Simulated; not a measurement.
# Be3F6, a composed functional: a self-consistent calculation at fixed positions

Program: an electronic-structure code (development build), plane waves with its own PAW datasets. The cell is strained, with displaced atoms. It was generated, and needn't be a real material.

## Input

Lengths are in Å, energies in eV and positions fractional. Keys for the starting density, mixing and convergence are left out.

```yaml
crystal:
  lattice:
    - [4.611172, 0.063711, 0.180896]
    - [-2.250411, 4.019906, -0.180609]
    - [0.200073, -0.115147, 5.140172]
  atoms:
    - { symbol: Be, position: [0.488037, 0.023112, 0.33195] }
    - { symbol: Be, position: [0.001729, 0.465752, 0.655632] }
    - { symbol: Be, position: [0.522514, 0.532487, 0.003403] }
    - { symbol: F, position: [0.431671, 0.27921, 0.219563] }
    - { symbol: F, position: [0.71357, 0.137921, 0.544028] }
    - { symbol: F, position: [0.863567, 0.565349, 0.879399] }
    - { symbol: F, position: [0.264146, 0.401654, 0.808153] }
    - { symbol: F, position: [0.150048, 0.72509, 0.442767] }
    - { symbol: F, position: [0.585019, 0.83406, 0.113332] }
kpoints:
  mp_grid: { grid: [5, 5, 4], shift: [0.0, 0.0, 0.5] }
magnetization:
  spin_polarized: false
scf:
  occupations: { method: fermi_dirac }
  lower_state_search: "off"
hamiltonian:
  pseudopotentials: { kind: paw }
  xc: { exchange: r2scan, correlation: pbesol }
basis:
  ecutwfc: 500
```

## Result

- Free energy: -5162.8167 eV per cell, -573.6463 eV per atom (its zero depends on the PAW datasets)
- Energy extrapolated to zero smearing: -5162.8167 eV per cell
- Valence electrons: 48
- k-points at the start of the run: 50
- Spin: not polarised

Electrons near each atom are the smooth valence density's integral over a sphere (radii in Å: Be 1.31, F 0.96). The spheres may overlap, only waves up to 11 Å⁻¹ are summed, and the values aren't ionic charges.

| Atom | Electrons |
|---|---|
| Be 1 | 6.45 |
| Be 2 | 6.04 |
| Be 3 | 7.11 |
| F 4 | 6.89 |
| F 5 | 6.90 |
| F 6 | 6.92 |
| F 7 | 6.88 |
| F 8 | 6.86 |
| F 9 | 6.95 |

Long-wave Fourier components of the smooth valence density, as its integral over the cell times exp(-iG·r), in electrons:

| h k l | d, Å | Re | Im |
|---|---|---|---|
| 0 0 1 | 5.124 | 0.85 | -0.66 |
| 1 0 0 | 4.051 | -6.00 | 0.15 |
| 0 1 0 | 4.047 | -6.47 | -0.54 |
| 1 -1 0 | 3.948 | -5.91 | -0.04 |
| 1 -1 1 | 3.274 | 8.58 | 0.46 |
| 1 0 1 | 3.252 | -5.90 | 11.8 |
| 0 1 -1 | 3.250 | -9.21 | 10.7 |
| 1 0 -1 | 3.109 | -3.26 | -7.70 |
| 0 1 1 | 3.107 | -4.18 | -5.96 |
| 1 -1 -1 | 2.999 | 13.8 | 1.50 |
| 0 0 2 | 2.562 | 0.69 | 2.20 |
| 1 1 0 | 2.358 | -5.93 | 11.4 |
| 2 -1 0 | 2.300 | -6.11 | -11.3 |
| 1 -2 0 | 2.297 | -3.51 | 11.5 |

This state isn't known to be the ground state.
